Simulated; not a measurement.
# GdN, PBE: a self-consistent calculation at fixed positions

Program: an electronic-structure code (development build), plane waves with its own PAW datasets. The cell matches entry 9008638 of the Crystallography Open Database, at 1.030 times its volume per atom.

## Input

Lengths are in Å, energies in eV and positions fractional. Keys for the starting density, mixing and convergence are left out.

```yaml
crystal:
  lattice:
    - [0.0, 2.523808, 2.523808]
    - [2.523808, 0.0, 2.523808]
    - [2.523808, 2.523808, 0.0]
  atoms:
    - { symbol: Gd, position: [0.0, 0.0, 0.0] }
    - { symbol: "N", position: [0.5, 0.5, 0.5] }
kpoints:
  mp_grid: { grid: [6, 6, 6], shift: [0.0, 0.0, 0.0] }
magnetization:
  spin_polarized: false
scf:
  occupations: { method: fermi_dirac }
  lower_state_search: "off"
hamiltonian:
  pseudopotentials: { kind: paw }
  xc: pbe
basis:
  ecutwfc: 420
```

## Result

- Free energy: -9711.9739 eV per cell, -4855.9870 eV per atom (its zero depends on the PAW datasets)
- Energy extrapolated to zero smearing: -9711.5962 eV per cell
- Valence electrons: 23
- k-points at the start of the run: 16
- Spin: not polarised

Electrons near each atom are the smooth valence density's integral over a sphere (radii in Å: Gd 1.40, N 1.02). The spheres may overlap, only waves up to 11 Å⁻¹ are summed, and the values aren't ionic charges.

| Atom | Electrons |
|---|---|
| Gd 1 | 15.88 |
| N 2 | 4.72 |

Long-wave Fourier components of the smooth valence density, as its integral over the cell times exp(-iG·r), in electrons:

| h k l | d, Å | Re | Im |
|---|---|---|---|
| 0 0 1 | 2.914 | 6.86 | 0.00 |
| 0 1 0 | 2.914 | 6.86 | 0.00 |
| 1 0 0 | 2.914 | 6.86 | 0.00 |
| 1 1 1 | 2.914 | 6.86 | 0.00 |
| 0 1 1 | 2.524 | 11.8 | 0.00 |
| 1 0 1 | 2.524 | 11.8 | 0.00 |
| 1 1 0 | 2.524 | 11.8 | 0.00 |
| 0 1 -1 | 1.785 | 6.93 | 0.00 |
| 1 0 -1 | 1.785 | 6.93 | 0.00 |
| 1 1 2 | 1.785 | 6.93 | 0.00 |
| 1 2 1 | 1.785 | 6.93 | 0.00 |
| 1 -1 0 | 1.785 | 6.93 | 0.00 |
| 2 1 1 | 1.785 | 6.93 | 0.00 |
| 0 1 2 | 1.522 | 2.77 | 0.00 |

This state isn't known to be the ground state.
